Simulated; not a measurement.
# CaHfO3, PBEsol: a self-consistent calculation at fixed positions

Program: an electronic-structure code (development build), plane waves with its own PAW datasets. The cell is a known structure type with other elements put in, at an estimated volume, with no exact symmetry. It was generated, and needn't be a real material.

## Input

Lengths are in Å, energies in eV and positions fractional. Keys for the starting density, mixing and convergence are left out.

```yaml
crystal:
  lattice:
    - [3.96477947, -0.05246099, -0.0788331]
    - [-0.05246099, 3.87569284, -0.13350848]
    - [-0.0788331, -0.13350848, 3.99707408]
  atoms:
    - { symbol: Ca, position: [0.006874, 0.999927, 1.4e-05] }
    - { symbol: Hf, position: [0.482621, 0.510658, 0.502225] }
    - { symbol: O, position: [0.50385, 0.491875, 0.021217] }
    - { symbol: O, position: [0.004295, 0.50584, 0.508169] }
    - { symbol: O, position: [0.505817, 0.993554, 0.50288] }
kpoints:
  mp_grid: { grid: [5, 5, 5], shift: [0.0, 0.0, 0.0] }
magnetization:
  spin_polarized: false
scf:
  occupations: { method: fermi_dirac }
  lower_state_search: "off"
hamiltonian:
  pseudopotentials: { kind: paw }
  xc: pbesol
basis:
  ecutwfc: 420
```

## Result

- Free energy: -19082.1283 eV per cell, -3816.4257 eV per atom (its zero depends on the PAW datasets)
- Energy extrapolated to zero smearing: -19082.1283 eV per cell
- Valence electrons: 54
- k-points at the start of the run: 63
- Spin: not polarised

Electrons near each atom are the smooth valence density's integral over a sphere (radii in Å: Ca 1.40, Hf 1.40, O 0.95). The spheres may overlap, only waves up to 11 Å⁻¹ are summed, and the values aren't ionic charges.

| Atom | Electrons |
|---|---|
| Ca 1 | 8.34 |
| Hf 2 | 25.39 |
| O 3 | 5.80 |
| O 4 | 5.82 |
| O 5 | 5.86 |

Long-wave Fourier components of the smooth valence density, as the integral over the cell of the density times exp(-iG·r), in electrons:

| h k l | d, Å | Re | Im |
|---|---|---|---|
| 0 0 1 | 3.988 | -18.7 | -0.05 |
| 1 0 0 | 3.961 | -18.5 | -2.32 |
| 0 1 0 | 3.868 | -18.4 | 1.47 |
| 0 1 -1 | 2.877 | 18.0 | -1.92 |
| 1 0 -1 | 2.870 | 17.8 | 1.18 |
| 1 -1 0 | 2.808 | 17.3 | 2.67 |
| 1 0 1 | 2.754 | 17.3 | 2.12 |
| 1 1 0 | 2.728 | 17.2 | 0.85 |
| 0 1 1 | 2.686 | 17.0 | -1.43 |
| 1 1 -1 | 2.337 | 1.08 | -0.37 |
| 1 -1 1 | 2.319 | 1.15 | -3.77 |
| 1 -1 -1 | 2.274 | 1.21 | -2.62 |
| 1 1 1 | 2.175 | 0.73 | -1.35 |
| 0 0 2 | 1.994 | 24.7 | -1.59 |

This state isn't known to be the ground state.
